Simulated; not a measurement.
# Cr4Sn8, r2SCAN: a self-consistent calculation at fixed positions

Program: an electronic-structure code (development build), plane waves with its own PAW datasets. The cell is strained, with displaced atoms. It was generated, and needn't be a real material.

## Input

Lengths are in Å, energies in eV and positions fractional. Keys for the starting density, mixing and convergence are left out.

```yaml
crystal:
  lattice:
    - [0.003551, 5.48953, 0.00274]
    - [-0.002761, -2.740112, 9.328586]
    - [4.783213, 2.74786, 0.000864]
  atoms:
    - { symbol: Cr, position: [0.887429, 0.734229, 0.995931] }
    - { symbol: Cr, position: [0.165692, 0.264218, 0.011569] }
    - { symbol: Cr, position: [0.381244, 0.787151, 0.514112] }
    - { symbol: Cr, position: [0.14094, 0.224483, 0.463889] }
    - { symbol: Sn, position: [0.571081, 0.167402, 0.962222] }
    - { symbol: Sn, position: [0.400125, 0.845955, 0.995305] }
    - { symbol: Sn, position: [0.676286, 0.337947, 0.49087] }
    - { symbol: Sn, position: [0.853875, 0.695563, 0.53198] }
    - { symbol: Sn, position: [0.853241, 0.017153, 0.379336] }
    - { symbol: Sn, position: [0.141238, 0.010083, 0.69479] }
    - { symbol: Sn, position: [0.409435, 0.491824, 0.192121] }
    - { symbol: Sn, position: [0.135599, 0.520707, 0.831231] }
kpoints:
  mp_grid: { grid: [4, 2, 4], shift: [0.0, 0.0, 0.5] }
magnetization:
  spin_polarized: false
scf:
  occupations: { method: fermi_dirac }
  lower_state_search: "off"
hamiltonian:
  pseudopotentials: { kind: paw }
  xc: r2scan
basis:
  ecutwfc: 500
```

## Result

- Free energy: -61833.7375 eV per cell, -5152.8115 eV per atom (its zero depends on the PAW datasets)
- Energy extrapolated to zero smearing: -61833.5626 eV per cell
- Valence electrons: 168
- k-points at the start of the run: 16
- Spin: not polarised

Electrons near each atom are the smooth valence density's integral over a sphere (radii in Å: Cr 1.40, Sn 1.40). The spheres may overlap, only waves up to 11 Å⁻¹ are summed, and the values aren't ionic charges.

| Atom | Electrons |
|---|---|
| Cr 1 | 13.35 |
| Cr 2 | 13.47 |
| Cr 3 | 13.34 |
| Cr 4 | 13.63 |
| Sn 5 | 12.37 |
| Sn 6 | 12.33 |
| Sn 7 | 12.24 |
| Sn 8 | 12.31 |
| Sn 9 | 12.45 |
| Sn 10 | 12.38 |
| Sn 11 | 12.29 |
| Sn 12 | 12.26 |

Long-wave Fourier components of the smooth valence density, as its integral over the cell times exp(-iG·r), in electrons:

| h k l | d, Å | Re | Im |
|---|---|---|---|
| 0 1 0 | 9.330 | 5.39 | -0.81 |
| 0 0 1 | 4.781 | -2.17 | 4.36 |
| 0 2 0 | 4.665 | -24.5 | -0.43 |
| 1 0 1 | 4.616 | 0.52 | -2.03 |
| 1 -1 1 | 4.615 | 6.60 | -15.3 |
| 1 0 0 | 4.612 | 8.14 | -16.6 |
| 1 -1 0 | 4.610 | 11.9 | 2.51 |
| 0 1 -1 | 4.256 | 0.55 | -3.73 |
| 0 1 1 | 4.255 | -13.5 | 4.67 |
| 1 1 1 | 3.783 | -17.1 | 10.1 |
| 1 1 0 | 3.781 | -4.72 | 0.26 |
| 1 -2 1 | 3.780 | -5.49 | -4.98 |
| 1 -2 0 | 3.777 | -7.50 | 13.0 |
| 0 2 -1 | 3.339 | -5.05 | -3.26 |

This state isn't known to be the ground state.
